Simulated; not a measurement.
# Mg2Br4, r2SCAN: a self-consistent calculation at fixed positions

Program: an electronic-structure code (development build), plane waves with its own PAW datasets. The cell is a slab in vacuum. It was generated, and needn't be a real material.

## Input

Lengths are in Å, energies in eV and positions fractional. Keys for the starting density, mixing and convergence are left out.

```yaml
crystal:
  lattice:
    - [6.111539, 0.0, 0.0]
    - [-0.087225, 6.846048, 0.0]
    - [0.0, 0.0, 15.82165]
  atoms:
    - { symbol: Mg, position: [0.000805, 0.258005, 0.058678] }
    - { symbol: Mg, position: [0.025577, 0.741599, 0.192887] }
    - { symbol: Br, position: [0.206764, 0.579593, 0.078596] }
    - { symbol: Br, position: [0.230942, 0.084744, 0.179447] }
    - { symbol: Br, position: [0.702763, 0.936911, 0.061084] }
    - { symbol: Br, position: [0.764018, 0.379842, 0.189388] }
kpoints:
  mp_grid: { grid: [3, 3, 1], shift: [0.5, 0.5, 0.0] }
magnetization:
  spin_polarized: false
scf:
  occupations: { method: gaussian, width: 0.06 }
  lower_state_search: "off"
hamiltonian:
  pseudopotentials: { kind: paw }
  xc: r2scan
basis:
  ecutwfc: 500
```

## Result

- Free energy: -15030.8068 eV per cell, -2505.1345 eV per atom (its zero depends on the PAW datasets)
- Energy extrapolated to zero smearing: -15030.8068 eV per cell
- Valence electrons: 48
- k-points at the start of the run: 5
- Spin: not polarised

Electrons near each atom are the smooth valence density's integral over a sphere (radii in Å: Mg 1.40, Br 1.40). The spheres may overlap, only waves up to 11 Å⁻¹ are summed, and the values aren't ionic charges.

| Atom | Electrons |
|---|---|
| Mg 1 | 8.70 |
| Mg 2 | 8.68 |
| Br 3 | 6.18 |
| Br 4 | 6.11 |
| Br 5 | 6.04 |
| Br 6 | 6.08 |

Long-wave Fourier components of the smooth valence density, as its integral over the cell times exp(-iG·r), in electrons:

| h k l | d, Å | Re | Im |
|---|---|---|---|
| 0 0 1 | 15.822 | 30.4 | -31.0 |
| 0 0 2 | 7.911 | -0.65 | -31.1 |
| 0 1 0 | 6.846 | 0.24 | -2.01 |
| 0 1 1 | 6.283 | 1.04 | -2.55 |
| 0 1 -1 | 6.283 | 0.11 | -3.41 |
| 1 0 0 | 6.111 | 18.1 | -1.25 |
| 1 0 1 | 5.701 | 9.55 | -12.6 |
| 1 0 -1 | 5.701 | 12.8 | 11.6 |
| 0 0 3 | 5.274 | -11.3 | -10.5 |
| 0 1 2 | 5.177 | -0.21 | -4.59 |
| 0 1 -2 | 5.177 | 2.16 | -5.02 |
| 1 0 2 | 4.836 | -3.07 | -10.6 |
| 1 0 -2 | 4.836 | 0.92 | 13.3 |
| 1 -1 0 | 4.588 | -5.69 | 1.42 |

This state isn't known to be the ground state.
